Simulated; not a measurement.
# H8Cl8, r2SCAN: a self-consistent calculation at fixed positions

Program: an electronic-structure code (development build), plane waves with its own PAW datasets. The cell is a slab in vacuum. It was generated, and needn't be a real material.

## Input

Lengths are in Å, energies in eV and positions fractional. Keys for the starting density, mixing and convergence are left out.

```yaml
crystal:
  lattice:
    - [3.848841, 0.0, 0.0]
    - [0.537796, -3.846141, 0.0]
    - [0.0, 0.0, 32.025546]
  atoms:
    - { symbol: H, position: [0.935033, 0.072286, 0.154415] }
    - { symbol: H, position: [0.94032, 0.12327, 0.323142] }
    - { symbol: H, position: [0.961414, 0.115679, 0.491341] }
    - { symbol: H, position: [0.940057, 0.118747, 0.659915] }
    - { symbol: H, position: [0.073689, 0.915962, 0.071959] }
    - { symbol: H, position: [0.076847, 0.932249, 0.237937] }
    - { symbol: H, position: [0.1027, 0.95888, 0.405405] }
    - { symbol: H, position: [0.132615, 0.955385, 0.574963] }
    - { symbol: Cl, position: [0.756495, 0.259931, 0.015702] }
    - { symbol: Cl, position: [0.744689, 0.287208, 0.179825] }
    - { symbol: Cl, position: [0.768191, 0.291293, 0.350347] }
    - { symbol: Cl, position: [0.756998, 0.332068, 0.518543] }
    - { symbol: Cl, position: [0.254439, 0.753015, 0.097973] }
    - { symbol: Cl, position: [0.254789, 0.771247, 0.266277] }
    - { symbol: Cl, position: [0.265656, 0.790834, 0.436601] }
    - { symbol: Cl, position: [0.260054, 0.808213, 0.604276] }
kpoints:
  mp_grid: { grid: [5, 5, 1], shift: [0.0, 0.5, 0.0] }
magnetization:
  spin_polarized: false
scf:
  occupations: { method: fermi_dirac }
  lower_state_search: "off"
hamiltonian:
  pseudopotentials: { kind: paw }
  xc: r2scan
basis:
  ecutwfc: 500
```

## Result

- Free energy: -8798.8084 eV per cell, -549.9255 eV per atom (its zero depends on the PAW datasets)
- Energy extrapolated to zero smearing: -8798.6712 eV per cell
- Valence electrons: 64
- k-points at the start of the run: 13
- Spin: not polarised

Electrons near each atom are the smooth valence density's integral over a sphere (radii in Å: H 0.66, Cl 1.28). The spheres may overlap, only waves up to 11 Å⁻¹ are summed, and the values aren't ionic charges.

| Atom | Electrons |
|---|---|
| H 1 | 0.72 |
| H 2 | 0.84 |
| H 3 | 0.65 |
| H 4 | 0.41 |
| H 5 | 0.87 |
| H 6 | 0.80 |
| H 7 | 0.73 |
| H 8 | 0.93 |
| Cl 9 | 5.88 |
| Cl 10 | 6.33 |
| Cl 11 | 6.40 |
| Cl 12 | 6.27 |
| Cl 13 | 6.41 |
| Cl 14 | 6.38 |
| Cl 15 | 6.33 |
| Cl 16 | 6.40 |

Long-wave Fourier components of the smooth valence density, as its integral over the cell times exp(-iG·r), in electrons:

| h k l | d, Å | Re | Im |
|---|---|---|---|
| 0 0 1 | 32.026 | -10.2 | -23.6 |
| 0 0 2 | 16.013 | 9.26 | -10.1 |
| 0 0 3 | 10.675 | 0.35 | -0.28 |
| 0 0 4 | 8.006 | -0.45 | -6.25 |
| 0 0 5 | 6.405 | 4.25 | -2.50 |
| 0 0 6 | 5.338 | 0.96 | 1.15 |
| 0 0 7 | 4.575 | 1.43 | -4.14 |
| 0 0 8 | 4.003 | 4.53 | 0.39 |
| 0 1 0 | 3.846 | 3.23 | -0.40 |
| 0 1 1 | 3.819 | -2.54 | -3.08 |
| 0 1 -1 | 3.819 | -0.18 | -3.34 |
| 1 0 0 | 3.812 | 4.42 | -0.53 |
| 1 0 1 | 3.785 | 0.25 | 2.33 |
| 1 0 -1 | 3.785 | -2.37 | 5.41 |

This state isn't known to be the ground state.
